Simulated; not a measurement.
# Ca4C6Li2H2, PBE: a self-consistent calculation at fixed positions

Program: an electronic-structure code (development build), plane waves with its own PAW datasets. The cell matches entry 4103659 of the Crystallography Open Database, at 1.021 times its volume per atom.

## Input

Lengths are in Å, energies in eV and positions fractional. Keys for the starting density, mixing and convergence are left out.

```yaml
crystal:
  lattice:
    - [6.870752, 0.0, 0.0]
    - [0.0, 6.870752, 0.0]
    - [0.0, 0.0, 3.777725]
  atoms:
    - { symbol: Ca, position: [0.18142, 0.68142, 0.5] }
    - { symbol: Ca, position: [0.31858, 0.18142, 0.5] }
    - { symbol: Ca, position: [0.81858, 0.31858, 0.5] }
    - { symbol: Ca, position: [0.68142, 0.81858, 0.5] }
    - { symbol: C, position: [0.63735, 0.13735, 0.0] }
    - { symbol: C, position: [0.86265, 0.63735, 0.0] }
    - { symbol: C, position: [0.36265, 0.86265, 0.0] }
    - { symbol: C, position: [0.13735, 0.36265, 0.0] }
    - { symbol: C, position: [0.0, 0.5, 0.0] }
    - { symbol: C, position: [0.5, 0.0, 0.0] }
    - { symbol: Li, position: [0.0, 0.0, 0.0] }
    - { symbol: Li, position: [0.5, 0.5, 0.0] }
    - { symbol: H, position: [0.0, 0.0, 0.5] }
    - { symbol: H, position: [0.5, 0.5, 0.5] }
kpoints:
  mp_grid: { grid: [3, 3, 5], shift: [0.0, 0.0, 0.0] }
magnetization:
  spin_polarized: false
scf:
  occupations: { method: tetrahedron }
  lower_state_search: "off"
hamiltonian:
  pseudopotentials: { kind: paw }
  xc: pbe
basis:
  ecutwfc: 420
```

## Result

- Free energy: -9217.8255 eV per cell, -658.4161 eV per atom (its zero depends on the PAW datasets)
- Valence electrons: 72
- k-points at the start of the run: 9
- Spin: not polarised

Electrons near each atom are the smooth valence density's integral over a sphere (radii in Å: Ca 1.40, C 1.06, Li 1.40, H 0.66). The spheres may overlap, only waves up to 11 Å⁻¹ are summed, and the values aren't ionic charges.

| Atom | Electrons |
|---|---|
| Ca 1 | 8.54 |
| Ca 2 | 8.54 |
| Ca 3 | 8.54 |
| Ca 4 | 8.54 |
| C 5 | 4.11 |
| C 6 | 4.11 |
| C 7 | 4.11 |
| C 8 | 4.11 |
| C 9 | 4.69 |
| C 10 | 4.69 |
| Li 11 | 2.78 |
| Li 12 | 2.78 |
| H 13 | 0.66 |
| H 14 | 0.66 |

Long-wave Fourier components of the smooth valence density, as its integral over the cell times exp(-iG·r), in electrons:

| h k l | d, Å | Re | Im |
|---|---|---|---|
| 1 1 0 | 4.858 | -10.8 | 0.00 |
| 1 -1 0 | 4.858 | -10.8 | 0.00 |
| 0 0 1 | 3.778 | -6.53 | 0.00 |
| 0 2 0 | 3.435 | -7.41 | 0.00 |
| 2 0 0 | 3.435 | -7.41 | 0.00 |
| 1 2 0 | 3.073 | -8.23 | 0.00 |
| 1 -2 0 | 3.073 | 8.23 | 0.00 |
| 2 1 0 | 3.073 | 8.23 | 0.00 |
| 2 -1 0 | 3.073 | -8.23 | 0.00 |
| 1 1 1 | 2.982 | -2.49 | 0.00 |
| 1 1 -1 | 2.982 | -2.49 | 0.00 |
| 1 -1 1 | 2.982 | -2.49 | 0.00 |
| 1 -1 -1 | 2.982 | -2.49 | 0.00 |
| 0 2 1 | 2.542 | 17.1 | 0.00 |

This state isn't known to be the ground state.
